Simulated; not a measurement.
# P2Sb2Sr2, a composed functional: a self-consistent calculation at fixed positions

Program: an electronic-structure code (development build), plane waves with its own PAW datasets. The cell is a known structure type with other elements put in, at an estimated volume, with no exact symmetry. It was generated, and needn't be a real material.

## Input

Lengths are in Å, energies in eV and positions fractional. Keys for the starting density, mixing and convergence are left out.

```yaml
crystal:
  lattice:
    - [2.42903818, 4.19061255, 0.07831294]
    - [-2.4024071, 4.17523724, -0.04949639]
    - [0.22899467, 0.02980893, 8.57542664]
  atoms:
    - { symbol: P, position: [0.984493, 0.023621, 0.022132] }
    - { symbol: P, position: [0.010435, 0.988834, 0.499348] }
    - { symbol: Sb, position: [0.330268, 0.340317, 0.755772] }
    - { symbol: Sb, position: [0.677083, 0.69177, 0.252699] }
    - { symbol: Sr, position: [0.316109, 0.332554, 0.239122] }
    - { symbol: Sr, position: [0.664814, 0.680554, 0.752482] }
kpoints:
  mp_grid: { grid: [4, 4, 2], shift: [0.0, 0.0, 0.0] }
magnetization:
  spin_polarized: false
scf:
  occupations: { method: fermi_dirac }
  lower_state_search: "off"
hamiltonian:
  pseudopotentials: { kind: paw }
  xc: { exchange: b88, correlation: lyp }
basis:
  ecutwfc: 420
```

## Result

- Free energy: -21632.6614 eV per cell, -3605.4436 eV per atom (its zero depends on the PAW datasets)
- Energy extrapolated to zero smearing: -21632.5946 eV per cell
- Valence electrons: 60
- k-points at the start of the run: 20
- Spin: not polarised

Electrons near each atom are the smooth valence density's integral over a sphere (radii in Å: P 1.39, Sb 1.40, Sr 1.40). The spheres may overlap, only waves up to 11 Å⁻¹ are summed, and the values aren't ionic charges.

| Atom | Electrons |
|---|---|
| P 1 | 4.05 |
| P 2 | 4.01 |
| Sb 3 | 13.24 |
| Sb 4 | 13.22 |
| Sr 5 | 8.27 |
| Sr 6 | 8.24 |

Long-wave Fourier components of the smooth valence density, as its integral over the cell times exp(-iG·r), in electrons:

| h k l | d, Å | Re | Im |
|---|---|---|---|
| 0 0 1 | 8.566 | 0.96 | -0.60 |
| 0 0 2 | 4.283 | -29.5 | -0.30 |
| 1 0 0 | 4.191 | -10.1 | -0.05 |
| 1 1 0 | 4.183 | -14.2 | 1.35 |
| 0 1 0 | 4.170 | -9.77 | 0.97 |
| 1 0 1 | 3.841 | 7.99 | -1.83 |
| 0 1 -1 | 3.813 | -8.70 | 0.52 |
| 1 1 1 | 3.769 | -7.85 | 2.50 |
| 1 1 -1 | 3.749 | 7.11 | -1.36 |
| 1 0 -1 | 3.693 | -8.63 | 1.05 |
| 0 1 1 | 3.688 | 7.85 | -3.12 |
| 1 0 2 | 3.073 | 15.9 | -0.65 |
| 0 1 -2 | 3.053 | 16.4 | -0.46 |
| 1 1 2 | 3.002 | 19.4 | -1.88 |

This state isn't known to be the ground state.
